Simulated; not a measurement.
# Ag4Hg2S4, a composed functional: a self-consistent calculation at fixed positions

Program: an electronic-structure code (development build), plane waves with its own PAW datasets. The cell is strained, with displaced atoms. It was generated, and needn't be a real material.

## Input

Lengths are in Å, energies in eV and positions fractional. Keys for the starting density, mixing and convergence are left out.

```yaml
crystal:
  lattice:
    - [4.052019, 0.009899, 0.058168]
    - [0.019616, 7.937054, -0.011736]
    - [-1.85281, -0.013969, 6.266569]
  atoms:
    - { symbol: Ag, position: [0.633504, 0.146603, 0.410235] }
    - { symbol: Ag, position: [0.367, 0.65987, 0.089636] }
    - { symbol: Ag, position: [0.362343, 0.852805, 0.590209] }
    - { symbol: Ag, position: [0.639433, 0.358194, 0.908592] }
    - { symbol: Hg, position: [0.99898, 0.996365, 0.000127] }
    - { symbol: Hg, position: [0.994133, 0.499628, 0.497148] }
    - { symbol: S, position: [0.211967, 0.367249, 0.23502] }
    - { symbol: S, position: [0.796113, 0.870838, 0.273746] }
    - { symbol: S, position: [0.793881, 0.628715, 0.765595] }
    - { symbol: S, position: [0.186788, 0.12587, 0.731257] }
kpoints:
  mp_grid: { grid: [5, 3, 3], shift: [0.5, 0.0, 0.5] }
magnetization:
  spin_polarized: false
scf:
  occupations: { method: fermi_dirac }
  lower_state_search: "off"
hamiltonian:
  pseudopotentials: { kind: paw }
  xc: { exchange: { slater: 0.57, b88: 0.43 }, correlation: vwn5 }
basis:
  ecutwfc: 420
```

## Result

- Free energy: -61169.4103 eV per cell, -6116.9410 eV per atom (its zero depends on the PAW datasets)
- Energy extrapolated to zero smearing: -61169.4100 eV per cell
- Valence electrons: 140
- k-points at the start of the run: 23
- Spin: not polarised

Electrons near each atom are the smooth valence density's integral over a sphere (radii in Å: Ag 1.40, Hg 1.40, S 1.32). The spheres may overlap, only waves up to 11 Å⁻¹ are summed, and the values aren't ionic charges.

| Atom | Electrons |
|---|---|
| Ag 1 | 18.05 |
| Ag 2 | 18.01 |
| Ag 3 | 18.03 |
| Ag 4 | 18.00 |
| Hg 5 | 18.69 |
| Hg 6 | 18.69 |
| S 7 | 5.34 |
| S 8 | 5.38 |
| S 9 | 5.38 |
| S 10 | 5.36 |

Long-wave Fourier components of the smooth valence density, as its integral over the cell times exp(-iG·r), in electrons:

| h k l | d, Å | Re | Im |
|---|---|---|---|
| 0 1 0 | 7.937 | 0.89 | 1.57 |
| 0 0 1 | 6.293 | -0.43 | -0.11 |
| 0 1 -1 | 4.938 | -0.81 | 1.88 |
| 0 1 1 | 4.924 | -0.52 | 0.67 |
| 0 2 0 | 3.969 | 11.7 | 1.79 |
| 1 0 0 | 3.902 | -4.62 | 0.87 |
| 1 0 -1 | 3.808 | 0.30 | -0.60 |
| 1 1 0 | 3.507 | 24.7 | -2.35 |
| 1 -1 0 | 3.497 | -24.8 | -1.10 |
| 1 1 -1 | 3.441 | 23.9 | -2.06 |
| 1 -1 -1 | 3.426 | 23.5 | -0.34 |
| 0 2 -1 | 3.361 | 14.5 | -0.26 |
| 0 2 1 | 3.352 | -16.6 | 2.75 |
| 0 0 2 | 3.146 | 36.9 | 0.73 |

This state isn't known to be the ground state.
